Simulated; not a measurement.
# Au4Rb2P4, r2SCAN: a self-consistent calculation at fixed positions

Program: an electronic-structure code (development build), plane waves with its own PAW datasets. The cell is a known structure type with other elements put in, at an estimated volume. It was generated, and needn't be a real material.

## Input

Lengths are in Å, energies in eV and positions fractional. Keys for the starting density, mixing and convergence are left out.

```yaml
crystal:
  lattice:
    - [3.321802, 0.0, 0.0]
    - [1.660901, -5.835785, 0.0]
    - [0.0, 0.0, -11.514431]
  atoms:
    - { symbol: Au, position: [0.22403, 0.55194, 0.75] }
    - { symbol: Au, position: [0.77597, 0.44806, 0.25] }
    - { symbol: Au, position: [0.0, 0.0, 0.0] }
    - { symbol: Au, position: [0.0, 0.0, 0.5] }
    - { symbol: Rb, position: [0.47665, 0.0467, 0.75] }
    - { symbol: Rb, position: [0.52335, 0.9533, 0.25] }
    - { symbol: P, position: [0.20138, 0.59724, 0.95605] }
    - { symbol: P, position: [0.79862, 0.40276, 0.45605] }
    - { symbol: P, position: [0.79862, 0.40276, 0.04395] }
    - { symbol: P, position: [0.20138, 0.59724, 0.54395] }
kpoints:
  mp_grid: { grid: [6, 3, 2], shift: [0.5, 0.0, 0.0] }
magnetization:
  spin_polarized: false
scf:
  occupations: { method: fermi_dirac }
  lower_state_search: "off"
hamiltonian:
  pseudopotentials: { kind: paw }
  xc: r2scan
basis:
  ecutwfc: 500
```

## Result

- Free energy: -62249.2174 eV per cell, -6224.9217 eV per atom (its zero depends on the PAW datasets)
- Energy extrapolated to zero smearing: -62249.1637 eV per cell
- Valence electrons: 114
- k-points at the start of the run: 18
- Spin: not polarised

Electrons near each atom are the smooth valence density's integral over a sphere (radii in Å: Au 1.40, Rb 1.40, P 1.39). The spheres may overlap, only waves up to 11 Å⁻¹ are summed, and the values aren't ionic charges.

| Atom | Electrons |
|---|---|
| Au 1 | 17.98 |
| Au 2 | 17.98 |
| Au 3 | 17.95 |
| Au 4 | 17.95 |
| Rb 5 | 7.53 |
| Rb 6 | 7.53 |
| P 7 | 4.86 |
| P 8 | 4.86 |
| P 9 | 4.86 |
| P 10 | 4.86 |

Long-wave Fourier components of the smooth valence density, as its integral over the cell times exp(-iG·r), in electrons:

| h k l | d, Å | Re | Im |
|---|---|---|---|
| 0 1 0 | 5.836 | 2.73 | 0.00 |
| 0 0 2 | 5.757 | -1.08 | 0.00 |
| 0 1 1 | 5.205 | -8.67 | 0.00 |
| 0 1 -1 | 5.205 | 8.67 | 0.00 |
| 0 1 2 | 4.098 | 38.0 | 0.00 |
| 0 1 -2 | 4.098 | 38.0 | 0.00 |
| 0 1 3 | 3.207 | 2.14 | 0.00 |
| 0 1 -3 | 3.207 | -2.14 | 0.00 |
| 1 0 0 | 3.195 | 22.1 | 0.00 |
| 1 1 0 | 3.195 | 22.1 | 0.00 |
| 1 0 1 | 3.079 | 26.8 | 0.00 |
| 1 0 -1 | 3.079 | -26.8 | 0.00 |
| 1 1 1 | 3.079 | -26.8 | 0.00 |
| 1 1 -1 | 3.079 | 26.8 | 0.00 |

This state isn't known to be the ground state.
